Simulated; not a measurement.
# Sr2CaTeO6, revPBE0: a self-consistent calculation at fixed positions

Program: an electronic-structure code (development build), plane waves with its own PAW datasets. The cell is a known structure type with other elements put in, then strained and with its atoms displaced. It was generated, and needn't be a real material.

## Input

Lengths are in Å, energies in eV and positions fractional. Keys for the starting density, mixing and convergence are left out.

```yaml
crystal:
  lattice:
    - [-0.068384, 4.015397, 4.198112]
    - [3.924565, -0.062923, 4.192652]
    - [3.881475, 3.966847, -0.019834]
  atoms:
    - { symbol: Sr, position: [0.247606, 0.24497, 0.251648] }
    - { symbol: Sr, position: [0.757849, 0.752398, 0.737595] }
    - { symbol: Ca, position: [0.987857, 0.001645, 0.000756] }
    - { symbol: Te, position: [0.508528, 0.494604, 0.500704] }
    - { symbol: O, position: [0.73514, 0.282648, 0.264326] }
    - { symbol: O, position: [0.279538, 0.731659, 0.241897] }
    - { symbol: O, position: [0.269138, 0.744713, 0.731208] }
    - { symbol: O, position: [0.712181, 0.267611, 0.739273] }
    - { symbol: O, position: [0.269618, 0.292533, 0.724061] }
    - { symbol: O, position: [0.726954, 0.723268, 0.267588] }
kpoints:
  mp_grid: { grid: [2, 2, 2], shift: [0, 0, 0] }
magnetization:
  spin_polarized: false
scf:
  occupations: { method: fermi_dirac, width: 0.0681 }
hamiltonian:
  pseudopotentials: { kind: paw }
  xc: revpbe0
basis:
  ecutwfc: 420
```

## Result

The hybrid ran on the mesh above. Its free energy and density were then corrected to a 4×4×4 mesh, by adding the change that a revPBE run showed between the two meshes.

- Free energy: -19325.6348 eV per cell, -1932.5635 eV per atom (its zero depends on the PAW datasets)
- Valence electrons: 82
- k-points at the start of the run: 8
- Spin: not polarised

Electrons near each atom are the smooth valence density's integral over a sphere (radii in Å: Sr 1.40, Ca 1.40, Te 1.40, O 0.95). The spheres may overlap, only waves up to 11 Å⁻¹ are summed, and the values aren't ionic charges.

| Atom | Electrons |
|---|---|
| Sr 1 | 7.96 |
| Sr 2 | 7.96 |
| Ca 3 | 9.02 |
| Te 4 | 16.27 |
| O 5 | 5.94 |
| O 6 | 5.79 |
| O 7 | 5.84 |
| O 8 | 5.93 |
| O 9 | 5.84 |
| O 10 | 5.84 |

Long-wave Fourier components of the smooth valence density, as its integral over the cell times exp(-iG·r), in electrons:

| h k l | d, Å | Re | Im |
|---|---|---|---|
| 1 0 0 | 4.726 | -9.09 | 1.08 |
| 0 1 0 | 4.718 | -9.16 | -0.20 |
| 0 0 1 | 4.646 | -7.82 | -0.09 |
| 1 1 1 | 4.617 | -9.44 | 0.75 |
| 1 1 0 | 4.205 | 17.2 | -0.01 |
| 1 0 1 | 4.021 | 16.6 | -0.84 |
| 0 1 1 | 3.936 | 16.5 | 0.84 |
| 0 1 -1 | 2.912 | 14.9 | 0.33 |
| 2 1 1 | 2.901 | 15.2 | -1.70 |
| 1 0 -1 | 2.883 | 14.4 | -0.33 |
| 1 2 1 | 2.865 | 15.2 | 3.46 |
| 1 -1 0 | 2.853 | 14.6 | -0.81 |
| 1 1 2 | 2.774 | 13.8 | 0.00 |
| 2 1 0 | 2.518 | -3.08 | 1.20 |

This state isn't known to be the ground state.
